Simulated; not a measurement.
# Zr2S2, r2SCAN: a self-consistent calculation at fixed positions

Program: an electronic-structure code (development build), plane waves with its own PAW datasets. The cell is strained, with displaced atoms. It was generated, and needn't be a real material.

## Input

Lengths are in Å, energies in eV and positions fractional. Keys for the starting density, mixing and convergence are left out.

```yaml
crystal:
  lattice:
    - [-2.598738, 5.148734, 2.548036]
    - [2.756122, -0.023377, 2.752173]
    - [2.693936, 2.602561, 0.038809]
  atoms:
    - { symbol: Zr, position: [0.006243, 0.063575, 0.970144] }
    - { symbol: Zr, position: [0.495895, 0.467598, 0.045553] }
    - { symbol: S, position: [0.229358, 0.747348, 0.491174] }
    - { symbol: S, position: [0.746757, 0.259129, 0.461541] }
kpoints:
  mp_grid: { grid: [3, 6, 6], shift: [0.0, 0.0, 0.5] }
magnetization:
  spin_polarized: false
scf:
  occupations: { method: fermi_dirac }
  lower_state_search: "off"
hamiltonian:
  pseudopotentials: { kind: paw }
  xc: r2scan
basis:
  ecutwfc: 500
```

## Result

- Free energy: -10207.5489 eV per cell, -2551.8872 eV per atom (its zero depends on the PAW datasets)
- Energy extrapolated to zero smearing: -10207.5090 eV per cell
- Valence electrons: 36
- k-points at the start of the run: 54
- Spin: not polarised

Electrons near each atom are the smooth valence density's integral over a sphere (radii in Å: Zr 1.40, S 1.32). The spheres may overlap, only waves up to 11 Å⁻¹ are summed, and the values aren't ionic charges.

| Atom | Electrons |
|---|---|
| Zr 1 | 10.15 |
| Zr 2 | 10.08 |
| S 3 | 5.69 |
| S 4 | 5.67 |

Long-wave Fourier components of the smooth valence density, as its integral over the cell times exp(-iG·r), in electrons:

| h k l | d, Å | Re | Im |
|---|---|---|---|
| 1 0 0 | 5.958 | 0.53 | -0.61 |
| 0 1 0 | 3.289 | -0.61 | -3.98 |
| 0 1 1 | 3.271 | -0.46 | -0.89 |
| 1 0 1 | 3.159 | 0.39 | 2.65 |
| 1 -1 0 | 3.133 | 6.25 | 0.55 |
| 1 1 1 | 3.096 | 6.58 | -3.12 |
| 0 0 1 | 3.041 | 6.28 | -1.43 |
| 2 0 0 | 2.979 | 6.53 | -0.99 |
| 1 -1 -1 | 2.683 | 14.4 | 1.23 |
| 1 1 0 | 2.678 | 13.8 | -0.79 |
| 2 0 1 | 2.594 | 13.3 | 0.53 |
| 2 -1 0 | 2.443 | -0.42 | 2.07 |
| 2 1 1 | 2.415 | -0.35 | -1.20 |
| 1 0 -1 | 2.409 | -0.40 | -2.32 |

This state isn't known to be the ground state.
